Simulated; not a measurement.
# Li2AgAlGdIn2, r2SCAN: a self-consistent calculation at fixed positions

Program: an electronic-structure code (development build), plane waves with its own PAW datasets. The cell is a stack of two films. It was generated, and needn't be a real material.

## Input

Lengths are in Å, energies in eV and positions fractional. Keys for the starting density, mixing and convergence are left out.

```yaml
crystal:
  lattice:
    - [4.616012, 0.037565, -0.18764]
    - [-2.275474, 3.95528, 0.126843]
    - [-0.375552, 0.07632, 9.341199]
  atoms:
    - { symbol: Li, position: [0.731099, 0.884326, 0.339665] }
    - { symbol: Ag, position: [0.716252, 0.948867, 0.040414] }
    - { symbol: Al, position: [0.065355, 0.576049, 0.155152] }
    - { symbol: Li, position: [0.356349, 0.239423, 0.248604] }
    - { symbol: Gd, position: [0.70656, 0.132021, 0.578451] }
    - { symbol: In, position: [0.974607, 0.71916, 0.841583] }
    - { symbol: In, position: [0.362527, 0.418433, 0.825209] }
kpoints:
  mp_grid: { grid: [5, 5, 2], shift: [0.0, 0.5, 0.5] }
magnetization:
  spin_polarized: false
scf:
  occupations: { method: cold, width: 0.0236 }
hamiltonian:
  pseudopotentials: { kind: paw }
  xc: r2scan
basis:
  ecutwfc: 500
```

## Result

- Free energy: -29115.5194 eV per cell, -4159.3599 eV per atom (its zero depends on the PAW datasets)
- Energy extrapolated to zero smearing: -29115.5195 eV per cell
- Valence electrons: 72
- k-points at the start of the run: 25
- Spin: not polarised

Electrons near each atom are the smooth valence density's integral over a sphere (radii in Å: Li 1.40, Ag 1.40, Al 1.40, Gd 1.40, In 1.40). The spheres may overlap, only waves up to 11 Å⁻¹ are summed, and the values aren't ionic charges.

| Atom | Electrons |
|---|---|
| Li 1 | 2.62 |
| Ag 2 | 18.05 |
| Al 3 | 1.83 |
| Li 4 | 2.63 |
| Gd 5 | 15.78 |
| In 6 | 11.71 |
| In 7 | 11.67 |

Long-wave Fourier components of the smooth valence density, as its integral over the cell times exp(-iG·r), in electrons:

| h k l | d, Å | Re | Im |
|---|---|---|---|
| 0 0 1 | 9.317 | 14.9 | 17.1 |
| 0 0 2 | 4.659 | 7.48 | -1.25 |
| 1 0 0 | 4.014 | -3.92 | 21.3 |
| 0 1 0 | 3.973 | 13.5 | -0.34 |
| 1 -1 0 | 3.954 | 0.37 | 14.6 |
| 1 0 -1 | 3.772 | 0.24 | -2.56 |
| 1 -1 -1 | 3.747 | 7.90 | 4.67 |
| 0 1 1 | 3.678 | 1.78 | 5.96 |
| 0 1 -1 | 3.632 | -1.12 | 23.0 |
| 1 0 1 | 3.607 | 5.19 | 1.91 |
| 1 -1 1 | 3.542 | 18.9 | 4.40 |
| 1 0 -2 | 3.138 | -20.0 | 14.6 |
| 1 -1 -2 | 3.138 | -24.0 | 1.66 |
| 0 0 3 | 3.106 | -5.74 | 3.33 |

This state isn't known to be the ground state.
